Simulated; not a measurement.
# S8Sn4Ba4, r2SCAN: a self-consistent calculation at fixed positions

Program: an electronic-structure code (development build), plane waves with its own PAW datasets. The cell is a slab in vacuum. It was generated, and needn't be a real material.

## Input

Lengths are in Å, energies in eV and positions fractional. Keys for the starting density, mixing and convergence are left out.

```yaml
crystal:
  lattice:
    - [6.08322, 0.0, 0.0]
    - [-0.134671, 11.836162, 0.0]
    - [0.0, 0.0, 22.56830228]
  atoms:
    - { symbol: S, position: [0.060091, 0.125629, 0.47687053] }
    - { symbol: S, position: [0.793024, 0.640973, 0.46190326] }
    - { symbol: S, position: [0.773296, 0.875559, 0.59094915] }
    - { symbol: S, position: [0.027174, 0.378479, 0.61411448] }
    - { symbol: S, position: [0.502015, 0.352362, 0.50769596] }
    - { symbol: S, position: [0.410767, 0.820756, 0.42557898] }
    - { symbol: S, position: [0.309702, 0.66944, 0.56854487] }
    - { symbol: S, position: [0.571798, 0.161374, 0.37663445] }
    - { symbol: Sn, position: [0.462958, 0.123201, 0.48380901] }
    - { symbol: Sn, position: [0.430282, 0.639131, 0.45906991] }
    - { symbol: Sn, position: [0.332403, 0.864909, 0.59576082] }
    - { symbol: Sn, position: [0.405313, 0.393868, 0.62336556] }
    - { symbol: Ba, position: [0.013733, 0.391346, 0.47569415] }
    - { symbol: Ba, position: [0.89021, 0.884691, 0.47461748] }
    - { symbol: Ba, position: [0.850008, 0.62974, 0.60493084] }
    - { symbol: Ba, position: [0.918, 0.130827, 0.61350621] }
kpoints:
  mp_grid: { grid: [3, 2, 1], shift: [0.0, 0.0, 0.0] }
magnetization:
  spin_polarized: false
scf:
  occupations: { method: fermi_dirac, width: 0.0295 }
  lower_state_search: "off"
hamiltonian:
  pseudopotentials: { kind: paw }
  xc: r2scan
efield:
  axis: 3
  dipole_correction: true
basis:
  ecutwfc: 500
```

## Result

- Free energy: -55273.7759 eV per cell, -3454.6110 eV per atom (its zero depends on the PAW datasets)
- Energy extrapolated to zero smearing: -55273.7574 eV per cell
- Valence electrons: 144
- k-points at the start of the run: 4
- Spin: not polarised

Electrons near each atom are the smooth valence density's integral over a sphere (radii in Å: S 1.32, Sn 1.40, Ba 1.40). The spheres may overlap, only waves up to 11 Å⁻¹ are summed, and the values aren't ionic charges.

| Atom | Electrons |
|---|---|
| S 1 | 5.34 |
| S 2 | 5.52 |
| S 3 | 5.39 |
| S 4 | 5.46 |
| S 5 | 5.23 |
| S 6 | 5.36 |
| S 7 | 5.41 |
| S 8 | 5.04 |
| Sn 9 | 12.14 |
| Sn 10 | 12.51 |
| Sn 11 | 12.13 |
| Sn 12 | 12.20 |
| Ba 13 | 7.32 |
| Ba 14 | 7.41 |
| Ba 15 | 7.36 |
| Ba 16 | 7.32 |

Long-wave Fourier components of the smooth valence density, as its integral over the cell times exp(-iG·r), in electrons:

| h k l | d, Å | Re | Im |
|---|---|---|---|
| 0 0 1 | 22.568 | -125 | 22.4 |
| 0 1 0 | 11.836 | -1.25 | 4.09 |
| 0 0 2 | 11.284 | 77.2 | -29.7 |
| 0 1 1 | 10.482 | 0.27 | -11.1 |
| 0 1 -1 | 10.482 | 0.15 | 0.66 |
| 0 1 2 | 8.167 | 2.53 | 13.8 |
| 0 1 -2 | 8.167 | 1.49 | -0.40 |
| 0 0 3 | 7.523 | -25.6 | 16.7 |
| 0 1 3 | 6.349 | -4.96 | -7.18 |
| 0 1 -3 | 6.349 | -2.07 | -1.98 |
| 1 0 0 | 6.083 | -18.8 | -9.28 |
| 0 2 0 | 5.918 | -9.31 | 0.04 |
| 1 0 1 | 5.873 | 21.2 | 13.1 |
| 1 0 -1 | 5.873 | 11.8 | 3.08 |

This state isn't known to be the ground state.
